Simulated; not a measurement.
# CuF, PBEsol: a self-consistent calculation at fixed positions

Program: an electronic-structure code (development build), plane waves with its own PAW datasets. The cell is a crystal's, with a point defect. It was generated, and needn't be a real material.

## Input

Lengths are in Å, energies in eV and positions fractional. Keys for the starting density, mixing and convergence are left out.

```yaml
crystal:
  lattice:
    - [0.043206, 2.493418, 2.421016]
    - [2.587103, -0.032058, 2.496279]
    - [2.386824, 2.368402, 0.168221]
  atoms:
    - { symbol: Cu, position: [0.0268, 0.992715, 0.977396] }
    - { symbol: F, position: [0.229289, 0.254427, 0.264178] }
kpoints:
  mp_grid: { grid: [6, 6, 7], shift: [0.0, 0.5, 0.5] }
magnetization:
  spin_polarized: false
scf:
  occupations: { method: gaussian, width: 0.0245 }
  lower_state_search: "off"
hamiltonian:
  pseudopotentials: { kind: paw }
  xc: pbesol
basis:
  ecutwfc: 420
```

## Result

- Free energy: -7387.7219 eV per cell, -3693.8609 eV per atom (its zero depends on the PAW datasets)
- Energy extrapolated to zero smearing: -7387.7219 eV per cell
- Valence electrons: 26
- k-points at the start of the run: 126
- Spin: not polarised

Electrons near each atom are the smooth valence density's integral over a sphere (radii in Å: Cu 1.40, F 0.96). The spheres may overlap, only waves up to 11 Å⁻¹ are summed, and the values aren't ionic charges.

| Atom | Electrons |
|---|---|
| Cu 1 | 18.48 |
| F 2 | 6.68 |

Long-wave Fourier components of the smooth valence density, as its integral over the cell times exp(-iG·r), in electrons:

| h k l | d, Å | Re | Im |
|---|---|---|---|
| 0 1 0 | 2.916 | 14.2 | -4.69 |
| 1 1 1 | 2.872 | 14.2 | 5.57 |
| 1 0 0 | 2.798 | 14.6 | -7.54 |
| 0 0 1 | 2.613 | 13.1 | -3.01 |
| 0 1 1 | 2.452 | 8.21 | 3.04 |
| 1 0 1 | 2.442 | 8.41 | -0.54 |
| 1 1 0 | 2.364 | 8.20 | -2.07 |
| 1 2 1 | 1.796 | 13.9 | 0.63 |
| 1 -1 0 | 1.791 | 13.6 | -1.69 |
| 2 1 1 | 1.736 | 13.3 | -1.04 |
| 1 1 2 | 1.675 | 12.9 | 1.36 |
| 0 1 -1 | 1.663 | 12.9 | -0.76 |
| 1 0 -1 | 1.621 | 12.0 | -2.27 |
| 0 2 1 | 1.540 | 9.11 | 4.80 |

This state isn't known to be the ground state.
